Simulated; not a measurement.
# Ir4As11Co, PBE: a self-consistent calculation at fixed positions

Program: an electronic-structure code (development build), plane waves with its own PAW datasets. The cell is a crystal's, with a point defect. It was generated, and needn't be a real material.

## Input

Lengths are in Å, energies in eV and positions fractional. Keys for the starting density, mixing and convergence are left out.

```yaml
crystal:
  lattice:
    - [-4.238638, 4.3094, 3.919103]
    - [4.51906, -4.329354, 4.219479]
    - [4.056302, 4.147018, -3.939057]
  atoms:
    - { symbol: Ir, position: [0.48418, 0.492668, 0.473434] }
    - { symbol: Ir, position: [0.97462, 0.928152, 0.456665] }
    - { symbol: Ir, position: [0.471719, 0.963567, 0.982293] }
    - { symbol: Ir, position: [0.943879, 0.445967, 0.95089] }
    - { symbol: As, position: [0.473193, 0.152447, 0.364048] }
    - { symbol: As, position: [0.777431, 0.111153, 0.614048] }
    - { symbol: As, position: [0.504813, 0.869414, 0.665587] }
    - { symbol: As, position: [0.205038, 0.878446, 0.32713] }
    - { symbol: As, position: [0.315214, 0.471706, 0.140784] }
    - { symbol: Co, position: [0.650809, 0.784835, 0.167191] }
    - { symbol: As, position: [0.654954, 0.522368, 0.855005] }
    - { symbol: As, position: [0.353001, 0.242515, 0.874717] }
    - { symbol: As, position: [0.16194, 0.354877, 0.487459] }
    - { symbol: As, position: [0.165507, 0.697327, 0.849865] }
    - { symbol: As, position: [0.835349, 0.654745, 0.522866] }
    - { symbol: As, position: [0.855387, 0.381081, 0.208699] }
kpoints:
  mp_grid: { grid: [3, 3, 3], shift: [0.0, 0.0, 0.5] }
magnetization:
  spin_polarized: false
scf:
  occupations: { method: fermi_dirac }
  lower_state_search: "off"
hamiltonian:
  pseudopotentials: { kind: paw }
  xc: pbe
basis:
  ecutwfc: 420
```

## Result

- Free energy: -106278.1369 eV per cell, -6642.3836 eV per atom (its zero depends on the PAW datasets)
- Energy extrapolated to zero smearing: -106277.9989 eV per cell
- Valence electrons: 250
- k-points at the start of the run: 14
- Spin: not polarised

Electrons near each atom are the smooth valence density's integral over a sphere (radii in Å: Ir 1.40, As 1.40, Co 1.39). The spheres may overlap, only waves up to 11 Å⁻¹ are summed, and the values aren't ionic charges.

| Atom | Electrons |
|---|---|
| Ir 1 | 16.84 |
| Ir 2 | 16.59 |
| Ir 3 | 16.65 |
| Ir 4 | 16.49 |
| As 5 | 14.59 |
| As 6 | 14.33 |
| As 7 | 14.45 |
| As 8 | 14.71 |
| As 9 | 14.58 |
| Co 10 | 16.90 |
| As 11 | 14.36 |
| As 12 | 14.17 |
| As 13 | 14.33 |
| As 14 | 15.02 |
| As 15 | 14.86 |
| As 16 | 14.37 |

Long-wave Fourier components of the smooth valence density, as its integral over the cell times exp(-iG·r), in electrons:

| h k l | d, Å | Re | Im |
|---|---|---|---|
| 1 -1 0 | 6.144 | -6.97 | -5.22 |
| 0 1 0 | 6.099 | -16.6 | 9.18 |
| 0 0 1 | 5.888 | -13.1 | -7.01 |
| 0 1 -1 | 5.865 | -20.6 | 0.80 |
| 1 0 0 | 5.849 | -22.3 | 1.86 |
| 1 0 -1 | 5.704 | -9.21 | -3.50 |
| 1 -1 -1 | 4.277 | -32.8 | 12.7 |
| 1 -1 1 | 4.225 | -34.7 | -9.43 |
| 1 1 -1 | 4.062 | -23.0 | -19.1 |
| 1 -2 0 | 3.592 | -25.4 | -2.95 |
| 1 -2 1 | 3.527 | -25.2 | 1.71 |
| 0 1 1 | 3.484 | -20.0 | 0.16 |
| 0 2 -1 | 3.470 | -25.8 | 9.29 |
| 2 -1 0 | 3.439 | -16.8 | -5.36 |

This state isn't known to be the ground state.
